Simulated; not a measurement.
# Pb4Br8, r2SCAN with spin-orbit coupling: a self-consistent calculation at fixed positions

Program: an electronic-structure code (development build), plane waves with its own PAW datasets. The cell matches entry 9009196 of the Crystallography Open Database, at 1.022 times its volume per atom.

## Input

Lengths are in Å, energies in eV and positions fractional. Keys for the starting density, mixing and convergence are left out.

```yaml
crystal:
  lattice:
    - [9.534115, 0.0, 0.0]
    - [0.0, 8.126056, 0.0]
    - [0.0, 0.0, 4.801302]
  atoms:
    - { symbol: Pb, position: [0.087, 0.265, 0.25] }
    - { symbol: Pb, position: [0.913, 0.735, 0.75] }
    - { symbol: Pb, position: [0.587, 0.235, 0.75] }
    - { symbol: Pb, position: [0.413, 0.765, 0.25] }
    - { symbol: Br, position: [0.07, 0.86, 0.25] }
    - { symbol: Br, position: [0.93, 0.14, 0.75] }
    - { symbol: Br, position: [0.57, 0.64, 0.75] }
    - { symbol: Br, position: [0.43, 0.36, 0.25] }
    - { symbol: Br, position: [0.83, 0.48, 0.25] }
    - { symbol: Br, position: [0.17, 0.52, 0.75] }
    - { symbol: Br, position: [0.33, 0.02, 0.75] }
    - { symbol: Br, position: [0.67, 0.98, 0.25] }
kpoints:
  mp_grid: { grid: [2, 3, 4], shift: [0.0, 0.0, 0.5] }
magnetization:
  noncollinear: true
  spin_orbit: true
scf:
  occupations: { method: gaussian, width: 0.0517 }
hamiltonian:
  pseudopotentials: { kind: paw_fr }
  xc: r2scan
basis:
  ecutwfc: 500
```

## Result

- Free energy: -69876.8716 eV per cell, -5823.0726 eV per atom (its zero depends on the PAW datasets)
- Energy extrapolated to zero smearing: -69876.8716 eV per cell
- Valence electrons: 112
- k-points at the start of the run: 8
- Spin: spinor wavefunctions, with every site's spin moment under 0.01 μB

Electrons near each atom are the smooth valence density's integral over a sphere (radii in Å: Pb 1.40, Br 1.40). The spheres may overlap, only waves up to 11 Å⁻¹ are summed, and the values aren't ionic charges.

| Atom | Electrons |
|---|---|
| Pb 1 | 11.75 |
| Pb 2 | 11.75 |
| Pb 3 | 11.75 |
| Pb 4 | 11.75 |
| Br 5 | 6.09 |
| Br 6 | 6.09 |
| Br 7 | 6.09 |
| Br 8 | 6.09 |
| Br 9 | 6.06 |
| Br 10 | 6.06 |
| Br 11 | 6.06 |
| Br 12 | 6.06 |

Long-wave Fourier components of the smooth valence density, as its integral over the cell times exp(-iG·r), in electrons:

| h k l | d, Å | Re | Im |
|---|---|---|---|
| 1 1 0 | 6.184 | -1.50 | 0.00 |
| 1 -1 0 | 6.184 | -1.50 | 0.00 |
| 2 0 0 | 4.767 | 21.1 | 0.00 |
| 1 0 1 | 4.288 | -12.1 | 0.00 |
| 1 0 -1 | 4.288 | 12.1 | 0.00 |
| 2 1 0 | 4.112 | -21.4 | 0.00 |
| 2 -1 0 | 4.112 | 21.4 | 0.00 |
| 0 2 0 | 4.063 | -23.5 | 0.00 |
| 1 1 1 | 3.793 | -20.3 | 0.00 |
| 1 1 -1 | 3.793 | 20.3 | 0.00 |
| 1 -1 1 | 3.793 | 20.3 | 0.00 |
| 1 -1 -1 | 3.793 | -20.3 | 0.00 |
| 1 2 0 | 3.738 | 6.65 | 0.00 |
| 1 -2 0 | 3.738 | -6.65 | 0.00 |

This state isn't known to be the ground state.
